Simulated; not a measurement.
# Sn2Te4Ni4, a composed functional: a self-consistent calculation at fixed positions

Program: an electronic-structure code (development build), plane waves with its own PAW datasets. The cell is a known structure type with other elements put in, at an estimated volume. It was generated, and needn't be a real material.

## Input

Lengths are in Å, energies in eV and positions fractional. Keys for the starting density, mixing and convergence are left out.

```yaml
crystal:
  lattice:
    - [3.849822, 0.0, 0.0]
    - [-1.924911, 3.334046, 0.0]
    - [0.0, 0.0, 15.420987]
  atoms:
    - { symbol: Sn, position: [0.3333, 0.6667, 0.25] }
    - { symbol: Sn, position: [0.6666, 0.3333, 0.75] }
    - { symbol: Te, position: [0.3333, 0.6667, 0.58729] }
    - { symbol: Te, position: [0.6666, 0.3333, 0.08729] }
    - { symbol: Te, position: [0.3333, 0.6667, 0.91271] }
    - { symbol: Te, position: [0.6667, 0.3334, 0.41271] }
    - { symbol: Ni, position: [0.0, 0.0, 0.1658] }
    - { symbol: Ni, position: [0.0, 0.0, 0.6658] }
    - { symbol: Ni, position: [0.0, 0.0, 0.3342] }
    - { symbol: Ni, position: [0.0, 0.0, 0.8342] }
kpoints:
  mp_grid: { grid: [3, 3, 1], shift: [0, 0, 0] }
magnetization:
  spin_polarized: false
scf:
  occupations: { method: fermi_dirac }
hamiltonian:
  pseudopotentials: { kind: paw }
  xc: { exchange: pbesol, correlation: pbesol, exx: { coeff: 0.321 } }
basis:
  ecutwfc: 420
```

## Result

The hybrid ran on the mesh above. Its free energy and density were then corrected to a 5×5×2 mesh, by adding the change that a PBEsol run showed between the two meshes.

- Free energy: -62964.9136 eV per cell, -6296.4914 eV per atom (its zero depends on the PAW datasets)
- Valence electrons: 164
- k-points at the start of the run: 5
- Spin: not polarised

Electrons near each atom are the smooth valence density's integral over a sphere (radii in Å: Sn 1.40, Te 1.40, Ni 1.38). The spheres may overlap, only waves up to 11 Å⁻¹ are summed, and the values aren't ionic charges.

| Atom | Electrons |
|---|---|
| Sn 1 | 12.42 |
| Sn 2 | 12.42 |
| Te 3 | 14.13 |
| Te 4 | 14.13 |
| Te 5 | 14.13 |
| Te 6 | 14.13 |
| Ni 7 | 18.04 |
| Ni 8 | 18.04 |
| Ni 9 | 18.04 |
| Ni 10 | 18.04 |

Long-wave Fourier components of the smooth valence density, as its integral over the cell times exp(-iG·r), in electrons:

| h k l | d, Å | Re | Im |
|---|---|---|---|
| 0 0 2 | 7.710 | -32.5 | 0.00 |
| 0 0 4 | 3.855 | -37.9 | 0.00 |
| 0 1 0 | 3.334 | 28.3 | 0.00 |
| 1 0 0 | 3.334 | 28.3 | -0.01 |
| 1 -1 0 | 3.334 | 28.2 | -0.01 |
| 0 1 1 | 3.259 | -3.06 | 0.00 |
| 0 1 -1 | 3.259 | 3.07 | -0.01 |
| 1 0 1 | 3.259 | 3.07 | 0.00 |
| 1 0 -1 | 3.259 | -3.08 | 0.00 |
| 1 -1 1 | 3.259 | -3.07 | 0.00 |
| 1 -1 -1 | 3.259 | 3.07 | 0.00 |
| 0 1 2 | 3.060 | -27.5 | 0.00 |
| 0 1 -2 | 3.060 | -27.5 | 0.01 |
| 1 0 2 | 3.060 | -27.5 | 0.01 |

This state isn't known to be the ground state.
